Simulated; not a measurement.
# F8Ba2PdHg2, PBE: a self-consistent calculation at fixed positions

Program: an electronic-structure code (development build), plane waves with its own PAW datasets. The cell is a known structure type with other elements put in, then strained and with its atoms displaced. It was generated, and needn't be a real material.

## Input

Lengths are in Å, energies in eV and positions fractional. Keys for the starting density, mixing and convergence are left out.

```yaml
crystal:
  lattice:
    - [5.168702, 2.861351, 0.069967]
    - [5.271659, -3.03516, 0.033734]
    - [2.881698, -0.098934, -8.067094]
  atoms:
    - { symbol: F, position: [0.933681, 0.853578, 0.701327] }
    - { symbol: F, position: [0.122064, 0.0322, 0.293009] }
    - { symbol: Ba, position: [0.323278, 0.452903, 0.820135] }
    - { symbol: Ba, position: [0.615791, 0.605364, 0.186964] }
    - { symbol: Pd, position: [0.058378, 0.941738, 0.989367] }
    - { symbol: F, position: [0.382716, 0.337645, 0.463203] }
    - { symbol: F, position: [0.721378, 0.648467, 0.506296] }
    - { symbol: Hg, position: [0.173935, 0.09301, 0.605346] }
    - { symbol: Hg, position: [0.820079, 0.920522, 0.390851] }
    - { symbol: F, position: [0.86352, 0.396949, 0.885486] }
    - { symbol: F, position: [0.592045, 0.118866, 0.155837] }
    - { symbol: F, position: [0.157359, 0.647462, 0.115685] }
    - { symbol: F, position: [0.403676, 0.885468, 0.867449] }
kpoints:
  mp_grid: { grid: [4, 4, 3], shift: [0.5, 0.0, 0.5] }
magnetization:
  spin_polarized: false
scf:
  occupations: { method: fermi_dirac }
  lower_state_search: "off"
hamiltonian:
  pseudopotentials: { kind: paw }
  xc: pbe
basis:
  ecutwfc: 420
```

## Result

- Free energy: -52968.5301 eV per cell, -4074.5023 eV per atom (its zero depends on the PAW datasets)
- Energy extrapolated to zero smearing: -52968.4363 eV per cell
- Valence electrons: 134
- k-points at the start of the run: 24
- Spin: not polarised

Electrons near each atom are the smooth valence density's integral over a sphere (radii in Å: F 0.96, Ba 1.40, Pd 1.40, Hg 1.40). The spheres may overlap, only waves up to 11 Å⁻¹ are summed, and the values aren't ionic charges.

| Atom | Electrons |
|---|---|
| F 1 | 6.64 |
| F 2 | 6.65 |
| Ba 3 | 7.30 |
| Ba 4 | 7.26 |
| Pd 5 | 18.03 |
| F 6 | 6.63 |
| F 7 | 6.70 |
| Hg 8 | 18.46 |
| Hg 9 | 18.63 |
| F 10 | 6.64 |
| F 11 | 6.62 |
| F 12 | 6.89 |
| F 13 | 6.70 |

Long-wave Fourier components of the smooth valence density, as its integral over the cell times exp(-iG·r), in electrons:

| h k l | d, Å | Re | Im |
|---|---|---|---|
| 0 0 1 | 8.095 | -4.33 | -1.24 |
| 0 1 0 | 5.123 | 35.2 | 10.9 |
| 1 1 1 | 4.999 | 39.5 | -5.69 |
| 1 0 0 | 4.998 | 22.9 | -7.18 |
| 1 1 0 | 4.932 | 12.6 | 2.26 |
| 0 1 1 | 4.733 | -2.26 | 3.85 |
| 1 0 1 | 4.581 | 19.1 | -2.14 |
| 0 0 2 | 4.047 | 13.3 | 4.62 |
| 0 1 -1 | 4.013 | -13.0 | 10.1 |
| 1 0 -1 | 3.986 | -13.6 | -13.6 |
| 1 1 2 | 3.795 | -6.28 | -1.14 |
| 1 1 -1 | 3.708 | 1.57 | 0.53 |
| 0 1 2 | 3.498 | -0.32 | 1.85 |
| 1 0 2 | 3.414 | -7.71 | -2.14 |

This state isn't known to be the ground state.
